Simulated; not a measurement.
# Rb4Te6Si2B, a composed functional: a self-consistent calculation at fixed positions

Program: an electronic-structure code (development build), plane waves with its own PAW datasets. The cell is a crystal's, with a point defect. It was generated, and needn't be a real material.

## Input

Lengths are in Å, energies in eV and positions fractional. Keys for the starting density, mixing and convergence are left out.

```yaml
crystal:
  lattice:
    - [-0.027524, 7.164834, 0.015037]
    - [6.981254, -3.608943, 0.004007]
    - [-1.215867, 3.569872, -8.188332]
  atoms:
    - { symbol: Rb, position: [0.587968, 0.797768, 0.64655] }
    - { symbol: Rb, position: [0.402742, 0.203603, 0.367377] }
    - { symbol: Rb, position: [0.816253, 0.429263, 0.816677] }
    - { symbol: Rb, position: [0.202448, 0.582946, 0.186926] }
    - { symbol: Te, position: [0.127298, 0.835453, 0.604295] }
    - { symbol: Te, position: [0.898501, 0.172538, 0.41046] }
    - { symbol: Te, position: [0.293107, 0.354302, 0.774359] }
    - { symbol: Te, position: [0.708691, 0.634428, 0.208992] }
    - { symbol: Te, position: [0.234206, 0.998526, 0.008784] }
    - { symbol: Te, position: [0.761328, 0.999744, 0.00109] }
    - { symbol: Si, position: [0.118924, 0.039395, 0.821266] }
    - { symbol: Si, position: [0.893852, 0.957529, 0.172955] }
    - { symbol: B, position: [0.628941, 0.876129, 0.344762] }
kpoints:
  mp_grid: { grid: [3, 3, 3], shift: [0.5, 0.5, 0.5] }
magnetization:
  spin_polarized: false
scf:
  occupations: { method: fermi_dirac }
  lower_state_search: "off"
hamiltonian:
  pseudopotentials: { kind: paw }
  xc: { exchange: { slater: 0.19, rpw86: 0.81 }, correlation: pbe }
basis:
  ecutwfc: 420
```

## Result

- Free energy: -56399.8370 eV per cell, -4338.4490 eV per atom (its zero depends on the PAW datasets)
- Energy extrapolated to zero smearing: -56399.7520 eV per cell
- Valence electrons: 143
- k-points at the start of the run: 14
- Spin: not polarised

Electrons near each atom are the smooth valence density's integral over a sphere (radii in Å: Rb 1.40, Te 1.40, Si 1.40, B 1.15). The spheres may overlap, only waves up to 11 Å⁻¹ are summed, and the values aren't ionic charges.

| Atom | Electrons |
|---|---|
| Rb 1 | 7.50 |
| Rb 2 | 7.49 |
| Rb 3 | 7.47 |
| Rb 4 | 7.46 |
| Te 5 | 14.46 |
| Te 6 | 14.35 |
| Te 7 | 14.36 |
| Te 8 | 14.44 |
| Te 9 | 14.55 |
| Te 10 | 14.47 |
| Si 11 | 4.46 |
| Si 12 | 4.76 |
| B 13 | 2.93 |

Long-wave Fourier components of the smooth valence density, as its integral over the cell times exp(-iG·r), in electrons:

| h k l | d, Å | Re | Im |
|---|---|---|---|
| 0 0 1 | 8.194 | 8.86 | -1.24 |
| 0 1 0 | 6.892 | 23.3 | 1.55 |
| 1 -1 1 | 6.077 | 13.7 | -3.54 |
| 1 0 0 | 6.056 | 11.5 | -0.70 |
| 1 -1 0 | 5.819 | 20.1 | 1.93 |
| 1 0 1 | 5.773 | 18.7 | 3.02 |
| 0 1 -1 | 5.703 | 1.17 | 2.60 |
| 0 1 1 | 4.930 | 11.2 | 0.61 |
| 1 0 -1 | 4.291 | -24.0 | 0.57 |
| 1 -1 2 | 4.287 | -27.5 | 0.13 |
| 0 0 2 | 4.097 | -2.75 | -2.39 |
| 1 -1 -1 | 4.023 | 1.46 | -1.63 |
| 1 0 2 | 3.999 | 4.04 | 1.31 |
| 1 -2 1 | 3.885 | 6.26 | -3.47 |

This state isn't known to be the ground state.
